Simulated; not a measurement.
# Co6MgP4, r2SCAN: a self-consistent calculation at fixed positions

Program: an electronic-structure code (development build), plane waves with its own PAW datasets. The cell is a slab in vacuum. It was generated, and needn't be a real material.

## Input

Lengths are in Å, energies in eV and positions fractional. Keys for the starting density, mixing and convergence are left out.

```yaml
crystal:
  lattice:
    - [6.692741, 0.0, 0.0]
    - [0.013295, -12.128506, 0.0]
    - [0.0, 0.0, 18.40588548]
  atoms:
    - { symbol: Co, position: [0.906581, 0.377872, 0.52550337] }
    - { symbol: Co, position: [0.131154, 0.189926, 0.49122006] }
    - { symbol: Co, position: [0.799034, 0.187143, 0.49253189] }
    - { symbol: Co, position: [0.977873, 0.719858, 0.51799978] }
    - { symbol: Co, position: [0.14161, 0.529397, 0.46967504] }
    - { symbol: Co, position: [0.780192, 0.56228, 0.46180881] }
    - { symbol: Mg, position: [0.435128, 0.404791, 0.5315887] }
    - { symbol: P, position: [0.478813, 0.639086, 0.49338095] }
    - { symbol: P, position: [0.252598, 0.82518, 0.53819119] }
    - { symbol: P, position: [0.688694, 0.846444, 0.52810337] }
    - { symbol: P, position: [0.438369, 0.088466, 0.48184728] }
kpoints:
  mp_grid: { grid: [3, 2, 1], shift: [0.0, 0.0, 0.0] }
magnetization:
  spin_polarized: false
scf:
  occupations: { method: fermi_dirac }
  lower_state_search: "off"
hamiltonian:
  pseudopotentials: { kind: paw }
  xc: r2scan
efield:
  axis: 3
  dipole_correction: true
  amplitude: -0.229
basis:
  ecutwfc: 500
```

## Result

- Free energy: -35727.1707 eV per cell, -3247.9246 eV per atom (its zero depends on the PAW datasets)
- Energy extrapolated to zero smearing: -35726.6851 eV per cell
- Valence electrons: 132
- k-points at the start of the run: 4
- Spin: not polarised

Electrons near each atom are the smooth valence density's integral over a sphere (radii in Å: Co 1.39, Mg 1.40, P 1.39). The spheres may overlap, only waves up to 11 Å⁻¹ are summed, and the values aren't ionic charges.

| Atom | Electrons |
|---|---|
| Co 1 | 16.07 |
| Co 2 | 16.19 |
| Co 3 | 16.15 |
| Co 4 | 16.28 |
| Co 5 | 16.16 |
| Co 6 | 16.29 |
| Mg 7 | 8.60 |
| P 8 | 4.13 |
| P 9 | 3.97 |
| P 10 | 3.86 |
| P 11 | 3.98 |

Long-wave Fourier components of the smooth valence density, as its integral over the cell times exp(-iG·r), in electrons:

| h k l | d, Å | Re | Im |
|---|---|---|---|
| 0 0 1 | 18.406 | -129 | -1.06 |
| 0 1 0 | 12.129 | -36.3 | -12.8 |
| 0 1 1 | 10.127 | 34.9 | 16.0 |
| 0 1 -1 | 10.127 | 35.4 | 10.2 |
| 0 0 2 | 9.203 | 119 | 2.18 |
| 0 1 2 | 7.331 | -31.6 | -19.2 |
| 0 1 -2 | 7.331 | -32.3 | -8.45 |
| 1 0 0 | 6.693 | 39.9 | 11.8 |
| 1 0 1 | 6.290 | -38.9 | -12.3 |
| 1 0 -1 | 6.290 | -40.0 | -10.7 |
| 0 0 3 | 6.135 | -106 | -3.30 |
| 0 2 0 | 6.064 | -10.1 | -21.1 |
| 1 1 0 | 5.862 | -12.2 | -8.11 |
| 1 -1 0 | 5.857 | -15.2 | -2.27 |

This state isn't known to be the ground state.
